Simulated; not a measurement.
# InYbEuCo2As2, PBE +U: a self-consistent calculation at fixed positions

Program: an electronic-structure code (development build), plane waves with its own PAW datasets. The cell is a stack of two films. It was generated, and needn't be a real material.

## Input

Lengths are in Å, energies in eV and positions fractional. Keys for the starting density, mixing and convergence are left out.

```yaml
crystal:
  lattice:
    - [3.99191, -0.021794, -0.04616]
    - [0.021794, -4.002734, 0.061769]
    - [-0.126326, -0.169042, 9.79408]
  atoms:
    - { symbol: In, position: [0.672173, 0.477656, 0.263331] }
    - { symbol: Yb, position: [0.180001, 0.915193, 0.083477] }
    - { symbol: Eu, position: [0.454762, 0.839253, 0.770952] }
    - { symbol: Co, position: [0.437147, 0.488323, 0.464875] }
    - { symbol: Co, position: [0.926118, 0.938067, 0.47656] }
    - { symbol: As, position: [0.979301, 0.450484, 0.922191] }
    - { symbol: As, position: [0.900711, 0.440138, 0.601754] }
kpoints:
  mp_grid: { grid: [5, 5, 2], shift: [0.0, 0.5, 0.0] }
magnetization:
  spin_polarized: true
scf:
  occupations: { method: fermi_dirac }
hamiltonian:
  pseudopotentials: { kind: paw }
  xc: pbe
  hubbard:
    projectors: all-electron-ortho-atomic
    sites:
      - { species: Co, l: d, u_eff: 4.18 }
      - { species: Eu, l: f, u_eff: 4.34 }
      - { species: Yb, l: f, u_eff: 4.36 }
basis:
  ecutwfc: 420
```

## Result

- Free energy: -48119.9902 eV per cell, -6874.2843 eV per atom (its zero depends on the PAW datasets)
- Energy extrapolated to zero smearing: -48119.9437 eV per cell
- Valence electrons: 118
- k-points at the start of the run: 26
- Spin: collinear
- Total spin moment of the cell: about 10.8 μB

Electrons near each atom are the smooth valence density's integral over a sphere (radii in Å: In 1.40, Yb 1.40, Eu 1.40, Co 1.39, As 1.40). The spheres may overlap, only waves up to 11 Å⁻¹ are summed, and the values aren't ionic charges. The spin moments are the program's own, from other spheres that don't overlap.

| Atom | Electrons | Spin moment, μB |
|---|---|---|
| In 1 | 11.62 | 0.00 |
| Yb 2 | 22.23 | 0.00 |
| Eu 3 | 14.90 | 6.81 |
| Co 4 | 16.71 | 1.78 |
| Co 5 | 16.44 | 1.82 |
| As 6 | 14.20 | -0.03 |
| As 7 | 14.40 | -0.02 |

Long-wave Fourier components of the smooth valence density, as its integral over the cell times exp(-iG·r), in electrons:

| h k l | d, Å | Re | Im |
|---|---|---|---|
| 0 0 1 | 9.788 | -10.2 | 1.41 |
| 0 0 2 | 4.894 | 25.9 | -3.24 |
| 0 1 0 | 4.001 | -9.83 | 15.0 |
| 1 0 0 | 3.991 | 13.1 | -2.98 |
| 0 1 1 | 3.747 | 13.3 | 2.14 |
| 1 0 -1 | 3.728 | 10.9 | -21.7 |
| 1 0 1 | 3.664 | 6.28 | -19.2 |
| 0 1 -1 | 3.662 | 16.2 | 8.87 |
| 0 0 3 | 3.263 | -19.4 | -12.0 |
| 0 1 2 | 3.149 | 4.51 | -15.6 |
| 1 0 -2 | 3.131 | 33.7 | 2.49 |
| 1 0 2 | 3.056 | 16.3 | -18.6 |
| 0 1 -2 | 3.049 | -2.22 | 11.4 |
| 1 1 0 | 2.842 | 19.9 | -21.3 |

A later search on this cell and these settings reached a state 12 meV per atom lower, so the state above isn't the ground state.
